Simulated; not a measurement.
# As4, HSE06 with spin-orbit coupling: a self-consistent calculation at fixed positions

Program: an electronic-structure code (development build), plane waves with its own PAW datasets. The cell is strained, with displaced atoms. It was generated, and needn't be a real material.

## Input

Lengths are in Å, energies in eV and positions fractional. Keys for the starting density, mixing and convergence are left out.

```yaml
crystal:
  lattice:
    - [-3.742178, -0.035609, 0.003208]
    - [-0.043609, -4.46778, -0.008352]
    - [1.866256, 0.028081, 5.512614]
  atoms:
    - { symbol: As, position: [0.069777, 0.946024, 0.237151] }
    - { symbol: As, position: [0.589957, 0.551251, 0.222701] }
    - { symbol: As, position: [0.879045, 0.056167, 0.780266] }
    - { symbol: As, position: [0.390961, 0.44444, 0.756419] }
kpoints:
  mp_grid: { grid: [3, 2, 2], shift: [0, 0, 0] }
magnetization:
  noncollinear: true
  spin_orbit: true
scf:
  occupations: { method: gaussian, width: 0.0914 }
hamiltonian:
  pseudopotentials: { kind: paw_fr }
  xc: hse06
basis:
  ecutwfc: 420
```

## Result

The hybrid ran on the mesh above. Its free energy and density were then corrected to a 5×4×3 mesh, by adding the change that a PBE run showed between the two meshes.

- Free energy: -19425.5957 eV per cell, -4856.3989 eV per atom (its zero depends on the PAW datasets)
- Valence electrons: 60
- k-points at the start of the run: 8
- Spin: spinor wavefunctions, with every site's spin moment under 0.01 μB

Electrons near each atom are the smooth valence density's integral over a sphere (radii in Å: As 1.40). The spheres may overlap, only waves up to 11 Å⁻¹ are summed, and the values aren't ionic charges.

| Atom | Electrons |
|---|---|
| As 1 | 13.89 |
| As 2 | 13.88 |
| As 3 | 13.92 |
| As 4 | 13.89 |

Long-wave Fourier components of the smooth valence density, as its integral over the cell times exp(-iG·r), in electrons:

| h k l | d, Å | Re | Im |
|---|---|---|---|
| 0 0 1 | 5.514 | 6.24 | -0.01 |
| 0 1 0 | 4.467 | -0.08 | -0.46 |
| 1 0 0 | 3.545 | 0.14 | 1.83 |
| 1 0 -1 | 3.541 | -0.28 | 3.24 |
| 0 1 -1 | 3.477 | -13.9 | 0.26 |
| 0 1 1 | 3.465 | 15.0 | -0.23 |
| 1 1 -1 | 2.802 | 23.8 | 1.65 |
| 1 1 0 | 2.800 | 29.2 | 3.64 |
| 0 0 2 | 2.757 | -36.3 | -0.42 |
| 1 -1 0 | 2.754 | 29.0 | 2.69 |
| 1 -1 -1 | 2.749 | 23.5 | 3.51 |
| 1 0 1 | 2.625 | 0.85 | 0.30 |
| 1 0 -2 | 2.620 | 0.84 | -4.01 |
| 0 1 -2 | 2.350 | -2.52 | -3.35 |

This state isn't known to be the ground state.
